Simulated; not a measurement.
# Y2Cl6Re, r2SCAN: a self-consistent calculation at fixed positions

Program: an electronic-structure code (development build), plane waves with its own PAW datasets. The cell is a known structure type with other elements put in, at an estimated volume. It was generated, and needn't be a real material.

## Input

Lengths are in Å, energies in eV and positions fractional. Keys for the starting density, mixing and convergence are left out.

```yaml
crystal:
  lattice:
    - [0.0, 4.808002, 4.808002]
    - [4.808002, 0.0, 4.808002]
    - [4.808002, 4.808002, 0.0]
  atoms:
    - { symbol: "Y", position: [0.25, 0.25, 0.25] }
    - { symbol: "Y", position: [0.75, 0.75, 0.75] }
    - { symbol: Cl, position: [0.7698, 0.2302, 0.2302] }
    - { symbol: Cl, position: [0.2302, 0.7698, 0.2302] }
    - { symbol: Cl, position: [0.2302, 0.7698, 0.7698] }
    - { symbol: Cl, position: [0.7698, 0.2302, 0.7698] }
    - { symbol: Cl, position: [0.2302, 0.2302, 0.7698] }
    - { symbol: Cl, position: [0.7698, 0.7698, 0.2302] }
    - { symbol: Re, position: [0.0, 0.0, 0.0] }
kpoints:
  mp_grid: { grid: [3, 3, 3], shift: [0.0, 0.0, 0.0] }
magnetization:
  spin_polarized: false
scf:
  occupations: { method: fermi_dirac }
  lower_state_search: "off"
hamiltonian:
  pseudopotentials: { kind: paw }
  xc: r2scan
basis:
  ecutwfc: 500
```

## Result

- Free energy: -25109.1249 eV per cell, -2789.9028 eV per atom (its zero depends on the PAW datasets)
- Energy extrapolated to zero smearing: -25109.0157 eV per cell
- Valence electrons: 79
- k-points at the start of the run: 4
- Spin: not polarised

Electrons near each atom are the smooth valence density's integral over a sphere (radii in Å: Y 1.40, Cl 1.28, Re 1.40). The spheres may overlap, only waves up to 11 Å⁻¹ are summed, and the values aren't ionic charges.

| Atom | Electrons |
|---|---|
| Y 1 | 8.56 |
| Y 2 | 8.56 |
| Cl 3 | 6.40 |
| Cl 4 | 6.40 |
| Cl 5 | 6.40 |
| Cl 6 | 6.40 |
| Cl 7 | 6.40 |
| Cl 8 | 6.40 |
| Re 9 | 14.73 |

Long-wave Fourier components of the smooth valence density, as its integral over the cell times exp(-iG·r), in electrons:

| h k l | d, Å | Re | Im |
|---|---|---|---|
| 0 0 1 | 5.552 | 16.6 | 0.00 |
| 0 1 0 | 5.552 | 16.6 | 0.00 |
| 1 0 0 | 5.552 | 16.6 | 0.00 |
| 1 1 1 | 5.552 | 16.6 | 0.00 |
| 0 1 1 | 4.808 | 7.72 | 0.00 |
| 1 0 1 | 4.808 | 7.72 | 0.00 |
| 1 1 0 | 4.808 | 7.72 | 0.00 |
| 0 1 -1 | 3.400 | 13.3 | 0.00 |
| 1 0 -1 | 3.400 | 13.3 | 0.00 |
| 1 1 2 | 3.400 | 13.3 | 0.00 |
| 1 2 1 | 3.400 | 13.3 | 0.00 |
| 1 -1 0 | 3.400 | 13.3 | 0.00 |
| 2 1 1 | 3.400 | 13.3 | 0.00 |
| 0 1 2 | 2.899 | 7.32 | 0.00 |

This state isn't known to be the ground state.
